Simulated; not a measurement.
# Se4CrV2, PBEsol: a self-consistent calculation at fixed positions

Program: an electronic-structure code (development build), plane waves with its own PAW datasets. The cell is a known structure type with other elements put in, at an estimated volume. It was generated, and needn't be a real material.

## Input

Lengths are in Å, energies in eV and positions fractional. Keys for the starting density, mixing and convergence are left out.

```yaml
crystal:
  lattice:
    - [0.0, 3.465998, 0.0]
    - [3.957102, -1.732999, 5.471059]
    - [3.027665, 0.0, -5.471059]
  atoms:
    - { symbol: Se, position: [0.6353, 0.2706, 0.9746] }
    - { symbol: Se, position: [0.3647, 0.7294, 0.0254] }
    - { symbol: Cr, position: [0.0, 0.0, 0.0] }
    - { symbol: Se, position: [0.899, 0.798, 0.554] }
    - { symbol: Se, position: [0.101, 0.202, 0.446] }
    - { symbol: V, position: [0.2575, 0.515, 0.32] }
    - { symbol: V, position: [0.7425, 0.485, 0.68] }
kpoints:
  mp_grid: { grid: [5, 3, 3], shift: [0.5, 0.0, 0.0] }
magnetization:
  spin_polarized: false
scf:
  occupations: { method: fermi_dirac }
  lower_state_search: "off"
hamiltonian:
  pseudopotentials: { kind: paw }
  xc: pbesol
basis:
  ecutwfc: 420
```

## Result

- Free energy: -30820.1074 eV per cell, -4402.8725 eV per atom (its zero depends on the PAW datasets)
- Energy extrapolated to zero smearing: -30819.9714 eV per cell
- Valence electrons: 104
- k-points at the start of the run: 23
- Spin: not polarised

Electrons near each atom are the smooth valence density's integral over a sphere (radii in Å: Se 1.40, Cr 1.40, V 1.40). The spheres may overlap, only waves up to 11 Å⁻¹ are summed, and the values aren't ionic charges.

| Atom | Electrons |
|---|---|
| Se 1 | 15.04 |
| Se 2 | 15.04 |
| Cr 3 | 13.37 |
| Se 4 | 15.10 |
| Se 5 | 15.10 |
| V 6 | 12.10 |
| V 7 | 12.10 |

Long-wave Fourier components of the smooth valence density, as the integral over the cell of the density times exp(-iG·r), in electrons:

| h k l | d, Å | Re | Im |
|---|---|---|---|
| 0 1 0 | 6.111 | -5.45 | 0.00 |
| 0 0 1 | 5.660 | 3.90 | 0.00 |
| 0 1 -1 | 5.471 | 12.8 | 0.00 |
| 0 1 1 | 3.480 | 6.15 | 0.00 |
| 0 2 -1 | 3.349 | 6.69 | 0.00 |
| 1 0 0 | 3.334 | 12.5 | 0.00 |
| 1 -1 0 | 3.334 | 12.5 | 0.00 |
| 0 1 -2 | 3.124 | 3.64 | 0.00 |
| 0 2 0 | 3.056 | -13.5 | 0.00 |
| 1 0 -1 | 3.031 | 0.94 | 0.00 |
| 1 -1 1 | 3.031 | 0.94 | 0.00 |
| 0 0 2 | 2.830 | 35.0 | 0.00 |
| 1 0 1 | 2.737 | -40.0 | 0.00 |
| 1 -1 -1 | 2.737 | -40.0 | 0.00 |

This state isn't known to be the ground state. Spin polarisation was switched off, and a magnetic state may lie much lower.
